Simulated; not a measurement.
# Ti4Ca2, PBE: a self-consistent calculation at fixed positions

Program: an electronic-structure code (development build), plane waves with its own PAW datasets. The cell is a known structure type with other elements put in, then strained and with its atoms displaced. It was generated, and needn't be a real material.

## Input

Lengths are in Å, energies in eV and positions fractional. Keys for the starting density, mixing and convergence are left out.

```yaml
crystal:
  lattice:
    - [0.035715, 3.953435, 4.067307]
    - [4.050594, 0.0496, 4.053422]
    - [4.121923, 4.010878, -0.021728]
  atoms:
    - { symbol: Ti, position: [0.646822, 0.598988, 0.595297] }
    - { symbol: Ti, position: [0.133617, 0.609604, 0.605928] }
    - { symbol: Ti, position: [0.577785, 0.653049, 0.115597] }
    - { symbol: Ti, position: [0.648801, 0.088256, 0.600822] }
    - { symbol: Ca, position: [0.037457, 0.00777, 0.907133] }
    - { symbol: Ca, position: [0.175081, 0.24807, 0.264134] }
kpoints:
  mp_grid: { grid: [4, 4, 4], shift: [0.0, 0.0, 0.0] }
magnetization:
  spin_polarized: false
scf:
  occupations: { method: fermi_dirac }
  lower_state_search: "off"
hamiltonian:
  pseudopotentials: { kind: paw }
  xc: pbe
basis:
  ecutwfc: 420
```

## Result

- Free energy: -13628.8159 eV per cell, -2271.4693 eV per atom (its zero depends on the PAW datasets)
- Energy extrapolated to zero smearing: -13628.5941 eV per cell
- Valence electrons: 68
- k-points at the start of the run: 36
- Spin: not polarised

Electrons near each atom are the smooth valence density's integral over a sphere (radii in Å: Ti 1.40, Ca 1.40). The spheres may overlap, only waves up to 11 Å⁻¹ are summed, and the values aren't ionic charges.

| Atom | Electrons |
|---|---|
| Ti 1 | 10.89 |
| Ti 2 | 10.91 |
| Ti 3 | 10.85 |
| Ti 4 | 10.91 |
| Ca 5 | 8.60 |
| Ca 6 | 8.61 |

Long-wave Fourier components of the smooth valence density, as its integral over the cell times exp(-iG·r), in electrons:

| h k l | d, Å | Re | Im |
|---|---|---|---|
| 0 0 1 | 4.713 | -10.4 | 7.25 |
| 1 1 1 | 4.680 | -6.56 | -6.51 |
| 1 0 0 | 4.623 | -2.70 | 4.18 |
| 0 1 0 | 4.603 | -4.78 | 6.51 |
| 1 1 0 | 4.071 | 0.73 | -5.18 |
| 0 1 1 | 4.067 | 1.78 | 4.15 |
| 1 0 1 | 3.956 | -3.17 | -0.79 |
| 1 0 -1 | 2.890 | 8.05 | -5.83 |
| 1 1 2 | 2.874 | 8.71 | 6.03 |
| 1 2 1 | 2.865 | 11.3 | -0.37 |
| 0 1 -1 | 2.840 | 10.0 | -1.92 |
| 2 1 1 | 2.835 | 8.18 | 6.85 |
| 1 -1 0 | 2.799 | 9.55 | 5.94 |
| 0 1 2 | 2.471 | 9.90 | 18.3 |

This state isn't known to be the ground state.
